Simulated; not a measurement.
# Ni4Sb4, PBE with spin-orbit coupling: a self-consistent calculation at fixed positions

Program: an electronic-structure code (development build), plane waves with its own PAW datasets. The cell is a known structure type with other elements put in, at an estimated volume. It was generated, and needn't be a real material.

## Input

Lengths are in Å, energies in eV and positions fractional. Keys for the starting density, mixing and convergence are left out.

```yaml
crystal:
  lattice:
    - [6.389078, 0.0, 0.0]
    - [0.0, 5.916302, 0.0]
    - [0.0, 0.0, 3.769018]
  atoms:
    - { symbol: Ni, position: [0.19, 0.005, 0.25] }
    - { symbol: Ni, position: [0.81, 0.995, 0.75] }
    - { symbol: Ni, position: [0.69, 0.495, 0.75] }
    - { symbol: Ni, position: [0.31, 0.505, 0.25] }
    - { symbol: Sb, position: [0.583, 0.188, 0.25] }
    - { symbol: Sb, position: [0.417, 0.812, 0.75] }
    - { symbol: Sb, position: [0.083, 0.312, 0.75] }
    - { symbol: Sb, position: [0.917, 0.688, 0.25] }
kpoints:
  mp_grid: { grid: [3, 3, 5], shift: [0.5, 0.0, 0.0] }
magnetization:
  noncollinear: true
  spin_orbit: true
scf:
  occupations: { method: fermi_dirac }
hamiltonian:
  pseudopotentials: { kind: paw_fr }
  xc: pbe
basis:
  ecutwfc: 420
```

## Result

- Free energy: -49308.5678 eV per cell, -6163.5710 eV per atom (its zero depends on the PAW datasets)
- Energy extrapolated to zero smearing: -49308.4870 eV per cell
- Valence electrons: 132
- k-points at the start of the run: 12
- Spin: spinor wavefunctions, with every site's spin moment under 0.01 μB

Electrons near each atom are the smooth valence density's integral over a sphere (radii in Å: Ni 1.38, Sb 1.40). The spheres may overlap, only waves up to 11 Å⁻¹ are summed, and the values aren't ionic charges.

| Atom | Electrons |
|---|---|
| Ni 1 | 17.66 |
| Ni 2 | 17.66 |
| Ni 3 | 17.66 |
| Ni 4 | 17.66 |
| Sb 5 | 13.22 |
| Sb 6 | 13.22 |
| Sb 7 | 13.22 |
| Sb 8 | 13.22 |

Long-wave Fourier components of the smooth valence density, as its integral over the cell times exp(-iG·r), in electrons:

| h k l | d, Å | Re | Im |
|---|---|---|---|
| 1 1 0 | 4.341 | 8.11 | 0.00 |
| 1 -1 0 | 4.341 | 8.11 | 0.00 |
| 1 0 1 | 3.246 | -33.8 | 0.00 |
| 1 0 -1 | 3.246 | 33.8 | 0.00 |
| 2 0 0 | 3.195 | -22.2 | 0.00 |
| 0 2 0 | 2.958 | 29.2 | 0.00 |
| 1 1 1 | 2.846 | 26.5 | 0.00 |
| 1 1 -1 | 2.846 | -26.5 | 0.00 |
| 1 -1 1 | 2.846 | -26.5 | 0.00 |
| 1 -1 -1 | 2.846 | 26.5 | 0.00 |
| 2 1 0 | 2.811 | -27.8 | 0.00 |
| 2 -1 0 | 2.811 | 27.8 | 0.00 |
| 1 2 0 | 2.684 | 8.34 | 0.00 |
| 1 -2 0 | 2.684 | -8.34 | 0.00 |

This state isn't known to be the ground state.
